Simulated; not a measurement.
# TbBi2ClO4, PBE: a self-consistent calculation at fixed positions

Program: an electronic-structure code (development build), plane waves with its own PAW datasets. The cell is strained, with displaced atoms. It was generated, and needn't be a real material.

## Input

Lengths are in Å, energies in eV and positions fractional. Keys for the starting density, mixing and convergence are left out.

```yaml
crystal:
  lattice:
    - [3.800987, -0.039768, -0.01974]
    - [-0.039768, 3.819322, -0.024033]
    - [-0.045547, -0.055452, 8.875493]
  atoms:
    - { symbol: Tb, position: [0.964699, 0.007797, 0.985651] }
    - { symbol: Bi, position: [0.522525, 0.476827, 0.762678] }
    - { symbol: Bi, position: [0.489136, 0.482862, 0.266051] }
    - { symbol: Cl, position: [0.018141, 0.948492, 0.488381] }
    - { symbol: O, position: [0.48243, 0.951308, 0.836071] }
    - { symbol: O, position: [0.978816, 0.508672, 0.849966] }
    - { symbol: O, position: [0.469804, 0.979387, 0.15398] }
    - { symbol: O, position: [0.979287, 0.555525, 0.168366] }
kpoints:
  mp_grid: { grid: [5, 5, 2], shift: [0.0, 0.5, 0.5] }
magnetization:
  spin_polarized: false
scf:
  occupations: { method: fermi_dirac }
  lower_state_search: "off"
hamiltonian:
  pseudopotentials: { kind: paw }
  xc: pbe
basis:
  ecutwfc: 420
```

## Result

- Free energy: -38082.5338 eV per cell, -4760.3167 eV per atom (its zero depends on the PAW datasets)
- Energy extrapolated to zero smearing: -38082.1820 eV per cell
- Valence electrons: 80
- k-points at the start of the run: 25
- Spin: not polarised

Electrons near each atom are the smooth valence density's integral over a sphere (radii in Å: Tb 1.40, Bi 1.40, Cl 1.28, O 0.95). The spheres may overlap, only waves up to 11 Å⁻¹ are summed, and the values aren't ionic charges.

| Atom | Electrons |
|---|---|
| Tb 1 | 17.06 |
| Bi 2 | 13.42 |
| Bi 3 | 12.95 |
| Cl 4 | 6.18 |
| O 5 | 5.89 |
| O 6 | 5.91 |
| O 7 | 5.73 |
| O 8 | 5.75 |

Long-wave Fourier components of the smooth valence density, as its integral over the cell times exp(-iG·r), in electrons:

| h k l | d, Å | Re | Im |
|---|---|---|---|
| 0 0 1 | 8.875 | 23.3 | 0.91 |
| 0 0 2 | 4.437 | -10.2 | 7.37 |
| 0 1 0 | 3.818 | -1.06 | 2.56 |
| 1 0 0 | 3.800 | -1.21 | 2.95 |
| 0 1 -1 | 3.524 | 8.19 | -0.82 |
| 1 0 -1 | 3.507 | 11.1 | 3.10 |
| 0 1 1 | 3.491 | 10.2 | 1.09 |
| 1 0 1 | 3.480 | 6.26 | 3.73 |
| 0 0 3 | 2.958 | -9.29 | 2.85 |
| 0 1 -2 | 2.913 | 28.6 | 1.99 |
| 1 0 -2 | 2.901 | 30.0 | 1.26 |
| 0 1 2 | 2.876 | 29.5 | -0.47 |
| 1 0 2 | 2.872 | 27.9 | 1.99 |
| 1 -1 0 | 2.722 | 10.5 | -2.87 |

This state isn't known to be the ground state.
